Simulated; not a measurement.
# Cs2KF6V, a composed functional: a self-consistent calculation at fixed positions

Program: an electronic-structure code (development build), plane waves with its own PAW datasets. The cell is disordered. It was generated, and needn't be a real material.

## Input

Lengths are in Å, energies in eV and positions fractional. Keys for the starting density, mixing and convergence are left out.

```yaml
crystal:
  lattice:
    - [6.575821, 0.152649, 0.136073]
    - [-0.059503, 6.024111, 0.647902]
    - [-0.459859, -1.185027, 5.031809]
  atoms:
    - { symbol: Cs, position: [0.678635, 0.800421, 0.102355] }
    - { symbol: Cs, position: [0.182218, 0.008832, 0.438191] }
    - { symbol: K, position: [0.20565, 0.543783, 0.826573] }
    - { symbol: F, position: [0.460101, 0.158894, 0.914403] }
    - { symbol: F, position: [0.152786, 0.53341, 0.304421] }
    - { symbol: F, position: [0.297793, 0.951462, 0.940692] }
    - { symbol: F, position: [0.914255, 0.413625, 0.056374] }
    - { symbol: F, position: [0.921407, 0.469146, 0.377028] }
    - { symbol: F, position: [0.578162, 0.91448, 0.612713] }
    - { symbol: V, position: [0.572199, 0.341893, 0.37031] }
kpoints:
  mp_grid: { grid: [3, 3, 4], shift: [0.0, 0.5, 0.0] }
magnetization:
  spin_polarized: false
scf:
  occupations: { method: cold, width: 0.1767 }
  lower_state_search: "off"
hamiltonian:
  pseudopotentials: { kind: paw }
  xc: { exchange: r2scan, correlation: pbe }
basis:
  ecutwfc: 500
```

## Result

- Free energy: -20679.9956 eV per cell, -2067.9996 eV per atom (its zero depends on the PAW datasets)
- Energy extrapolated to zero smearing: -20679.9970 eV per cell
- Valence electrons: 82
- k-points at the start of the run: 19
- Spin: not polarised

Electrons near each atom are the smooth valence density's integral over a sphere (radii in Å: Cs 1.40, K 1.40, F 0.96, V 1.40). The spheres may overlap, only waves up to 11 Å⁻¹ are summed, and the values aren't ionic charges.

| Atom | Electrons |
|---|---|
| Cs 1 | 6.74 |
| Cs 2 | 6.73 |
| K 3 | 7.89 |
| F 4 | 6.66 |
| F 5 | 6.73 |
| F 6 | 6.75 |
| F 7 | 6.70 |
| F 8 | 6.70 |
| F 9 | 6.71 |
| V 10 | 11.34 |

Long-wave Fourier components of the smooth valence density, as its integral over the cell times exp(-iG·r), in electrons:

| h k l | d, Å | Re | Im |
|---|---|---|---|
| 1 0 0 | 6.561 | -7.19 | -6.29 |
| 0 1 0 | 6.013 | -7.61 | -4.90 |
| 0 0 1 | 5.137 | 1.35 | -10.2 |
| 1 1 0 | 4.447 | -16.0 | 0.06 |
| 1 -1 0 | 4.419 | -22.1 | -8.53 |
| 1 0 -1 | 4.195 | -8.33 | 3.27 |
| 0 1 -1 | 4.164 | 8.86 | -12.6 |
| 1 0 1 | 3.910 | 9.14 | -12.8 |
| 0 1 1 | 3.691 | -2.07 | 16.6 |
| 1 1 -1 | 3.621 | -5.22 | 0.35 |
| 1 -1 1 | 3.419 | -10.7 | 0.07 |
| 1 -1 -1 | 3.285 | 2.40 | -0.18 |
| 2 0 0 | 3.280 | 3.29 | -9.69 |
| 1 1 1 | 3.152 | -8.36 | -7.48 |

This state isn't known to be the ground state.
